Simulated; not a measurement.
# Ir6Hf2B8, PBE: a self-consistent calculation at fixed positions

Program: an electronic-structure code (development build), plane waves with its own PAW datasets. The cell is a slab in vacuum. It was generated, and needn't be a real material.

## Input

Lengths are in Å, energies in eV and positions fractional. Keys for the starting density, mixing and convergence are left out.

```yaml
crystal:
  lattice:
    - [13.802455, 0.0, 0.0]
    - [0.051475, 3.525735, 0.0]
    - [0.0, 0.0, 13.694397]
  atoms:
    - { symbol: Ir, position: [0.992227, 0.281104, 0.189288] }
    - { symbol: Ir, position: [0.032683, 0.798969, 0.027926] }
    - { symbol: Ir, position: [0.394104, 0.310727, 0.19096] }
    - { symbol: Ir, position: [0.225422, 0.778055, 0.232301] }
    - { symbol: Ir, position: [0.705629, 0.289428, 0.127131] }
    - { symbol: Ir, position: [0.820734, 0.75879, 0.225828] }
    - { symbol: Hf, position: [0.526085, 0.789228, 0.07497] }
    - { symbol: Hf, position: [0.201446, 0.220733, 0.072628] }
    - { symbol: B, position: [0.865316, 0.990431, 0.072579] }
    - { symbol: B, position: [0.873493, 0.517766, 0.06249] }
    - { symbol: B, position: [0.382226, 0.246829, 0.023184] }
    - { symbol: B, position: [0.085669, 0.739601, 0.16461] }
    - { symbol: B, position: [0.55585, 0.302479, 0.196891] }
    - { symbol: B, position: [0.337382, 0.812123, 0.132376] }
    - { symbol: B, position: [0.140722, 0.298938, 0.248927] }
    - { symbol: B, position: [0.661747, 0.746536, 0.213775] }
kpoints:
  mp_grid: { grid: [2, 5, 1], shift: [0.5, 0.5, 0.0] }
magnetization:
  spin_polarized: false
scf:
  occupations: { method: fermi_dirac }
  lower_state_search: "off"
hamiltonian:
  pseudopotentials: { kind: paw }
  xc: pbe
basis:
  ecutwfc: 420
```

## Result

- Free energy: -104290.2708 eV per cell, -6518.1419 eV per atom (its zero depends on the PAW datasets)
- Energy extrapolated to zero smearing: -104290.0586 eV per cell
- Valence electrons: 178
- k-points at the start of the run: 5
- Spin: not polarised

Electrons near each atom are the smooth valence density's integral over a sphere (radii in Å: Ir 1.40, Hf 1.40, B 1.15). The spheres may overlap, only waves up to 11 Å⁻¹ are summed, and the values aren't ionic charges.

| Atom | Electrons |
|---|---|
| Ir 1 | 15.94 |
| Ir 2 | 15.87 |
| Ir 3 | 16.13 |
| Ir 4 | 16.30 |
| Ir 5 | 15.97 |
| Ir 6 | 15.78 |
| Hf 7 | 23.80 |
| Hf 8 | 23.89 |
| B 9 | 2.85 |
| B 10 | 2.77 |
| B 11 | 2.39 |
| B 12 | 3.22 |
| B 13 | 2.63 |
| B 14 | 3.17 |
| B 15 | 2.91 |
| B 16 | 2.73 |

Long-wave Fourier components of the smooth valence density, as its integral over the cell times exp(-iG·r), in electrons:

| h k l | d, Å | Re | Im |
|---|---|---|---|
| 1 0 0 | 13.801 | 7.79 | -18.8 |
| 0 0 1 | 13.694 | 103 | -117 |
| 1 0 1 | 9.721 | -8.00 | -16.9 |
| 1 0 -1 | 9.721 | 9.05 | -8.30 |
| 2 0 0 | 6.901 | -1.02 | -10.6 |
| 0 0 2 | 6.847 | -11.7 | -99.0 |
| 2 0 1 | 6.162 | 12.6 | -5.58 |
| 2 0 -1 | 6.162 | 9.17 | -27.4 |
| 1 0 2 | 6.134 | -10.5 | 0.88 |
| 1 0 -2 | 6.134 | 0.88 | -12.6 |
| 2 0 2 | 4.860 | 11.3 | -24.4 |
| 2 0 -2 | 4.860 | 31.7 | -20.9 |
| 3 0 0 | 4.600 | -15.8 | 4.40 |
| 0 0 3 | 4.565 | -29.0 | -23.4 |

This state isn't known to be the ground state.
